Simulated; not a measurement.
# Cl2IPbRb, PBE: a self-consistent calculation at fixed positions

Program: an electronic-structure code (development build), plane waves with its own PAW datasets. The cell is a crystal's, with a point defect. It was generated, and needn't be a real material.

## Input

Lengths are in Å, energies in eV and positions fractional. Keys for the starting density, mixing and convergence are left out.

```yaml
crystal:
  lattice:
    - [5.702672, 0.008861, 0.006311]
    - [0.008861, 5.691347, 0.015296]
    - [0.006311, 0.015296, 5.675055]
  atoms:
    - { symbol: Cl, position: [0.062607, 0.532223, 0.487422] }
    - { symbol: Cl, position: [0.491406, 0.032205, 0.430725] }
    - { symbol: I, position: [0.502791, 0.486305, 0.966486] }
    - { symbol: Pb, position: [0.485066, 0.480077, 0.509394] }
    - { symbol: Rb, position: [0.984098, 0.946806, 0.997322] }
kpoints:
  mp_grid: { grid: [3, 3, 3], shift: [0.5, 0.0, 0.0] }
magnetization:
  spin_polarized: false
scf:
  occupations: { method: fermi_dirac }
  lower_state_search: "off"
hamiltonian:
  pseudopotentials: { kind: paw }
  xc: pbe
basis:
  ecutwfc: 420
```

## Result

- Free energy: -24850.8143 eV per cell, -4970.1629 eV per atom (its zero depends on the PAW datasets)
- Energy extrapolated to zero smearing: -24850.8143 eV per cell
- Valence electrons: 54
- k-points at the start of the run: 14
- Spin: not polarised

Electrons near each atom are the smooth valence density's integral over a sphere (radii in Å: Cl 1.28, I 1.40, Pb 1.40, Rb 1.40). The spheres may overlap, only waves up to 11 Å⁻¹ are summed, and the values aren't ionic charges.

| Atom | Electrons |
|---|---|
| Cl 1 | 6.27 |
| Cl 2 | 6.22 |
| I 3 | 15.25 |
| Pb 4 | 12.15 |
| Rb 5 | 7.42 |

Long-wave Fourier components of the smooth valence density, as its integral over the cell times exp(-iG·r), in electrons:

| h k l | d, Å | Re | Im |
|---|---|---|---|
| 1 0 0 | 5.703 | -19.5 | -2.67 |
| 0 1 0 | 5.691 | -19.2 | -0.37 |
| 0 0 1 | 5.675 | -1.52 | 0.81 |
| 1 1 0 | 4.035 | 18.0 | 8.68 |
| 0 1 1 | 4.029 | 2.81 | -2.85 |
| 1 0 1 | 4.027 | 2.42 | 2.35 |
| 1 -1 0 | 4.022 | 17.8 | -3.23 |
| 1 0 -1 | 4.018 | 2.93 | 5.09 |
| 0 1 -1 | 4.008 | 2.97 | 6.55 |
| 1 1 1 | 3.297 | 13.9 | 2.93 |
| 1 -1 -1 | 3.285 | 14.5 | -6.49 |
| 1 1 -1 | 3.280 | 13.6 | -6.51 |
| 1 -1 1 | 3.278 | 14.3 | 2.99 |
| 2 0 0 | 2.851 | 26.0 | -0.36 |

This state isn't known to be the ground state.
